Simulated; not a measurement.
# Ge2Mn2Ca, LDA +U: a self-consistent calculation at fixed positions

Program: an electronic-structure code (development build), plane waves with its own PAW datasets. The cell is a known structure type with other elements put in, then strained and with its atoms displaced. It was generated, and needn't be a real material.

## Input

Lengths are in Å, energies in eV and positions fractional. Keys for the starting density, mixing and convergence are left out.

```yaml
crystal:
  lattice:
    - [0.025234, 4.16094, 0.06338]
    - [4.137177, 0.025234, 0.011198]
    - [2.066597, 2.010404, -5.840661]
  atoms:
    - { symbol: Ge, position: [0.372761, 0.387122, 0.242303], spin: 0.0 }
    - { symbol: Ge, position: [0.63379, 0.632377, 0.751218], spin: 0.0 }
    - { symbol: Mn, position: [0.74664, 0.271711, 0.506549], spin: -4.5 }
    - { symbol: Mn, position: [0.272087, 0.742923, 0.508749], spin: 4.5 }
    - { symbol: Ca, position: [0.991921, 0.994142, 0.999262], spin: 0.0 }
kpoints:
  mp_grid: { grid: [5, 5, 3], shift: [0.0, 0.0, 0.5] }
magnetization:
  spin_polarized: true
  magnetic_field: -2.12
scf:
  occupations: { method: fermi_dirac }
hamiltonian:
  pseudopotentials: { kind: paw }
  xc: lda
  hubbard:
    projectors: all-electron-ortho-atomic
    sites: [{ species: Mn, l: d, u_eff: 1.12 }]
basis:
  ecutwfc: 420
```

## Result

- Free energy: -17885.7063 eV per cell, -3577.1413 eV per atom (its zero depends on the PAW datasets)
- Energy extrapolated to zero smearing: -17885.6553 eV per cell
- Valence electrons: 68
- k-points at the start of the run: 38
- Spin: collinear
- Total spin moment of the cell: about 0.0 μB

Electrons near each atom are the smooth valence density's integral over a sphere (radii in Å: Ge 1.40, Mn 1.40, Ca 1.40). The spheres may overlap, only waves up to 11 Å⁻¹ are summed, and the values aren't ionic charges. The spin moments are the program's own, from other spheres that don't overlap.

| Atom | Electrons | Spin moment, μB |
|---|---|---|
| Ge 1 | 13.05 | 0.00 |
| Ge 2 | 13.15 | 0.00 |
| Mn 3 | 14.36 | -3.38 |
| Mn 4 | 14.35 | 3.37 |
| Ca 5 | 8.41 | 0.00 |

Long-wave Fourier components of the smooth valence density, as its integral over the cell times exp(-iG·r), in electrons:

| h k l | d, Å | Re | Im |
|---|---|---|---|
| 0 0 1 | 5.876 | -17.9 | 1.34 |
| 1 0 0 | 3.958 | -10.3 | 0.78 |
| 0 1 0 | 3.908 | -11.2 | 1.33 |
| 0 1 1 | 3.896 | -7.08 | 0.74 |
| 1 0 1 | 3.885 | -7.77 | 0.16 |
| 1 1 1 | 2.951 | 4.30 | 2.47 |
| 0 0 2 | 2.938 | 6.58 | -2.70 |
| 1 -1 0 | 2.916 | 4.36 | 1.11 |
| 1 0 -1 | 2.894 | 20.5 | -0.31 |
| 0 1 -1 | 2.851 | 20.0 | -0.86 |
| 0 1 2 | 2.837 | 16.5 | 0.21 |
| 1 0 2 | 2.811 | 15.4 | 0.86 |
| 1 1 0 | 2.663 | 23.7 | -1.55 |
| 1 -1 -1 | 2.630 | 23.2 | 0.69 |

This state isn't known to be the ground state.
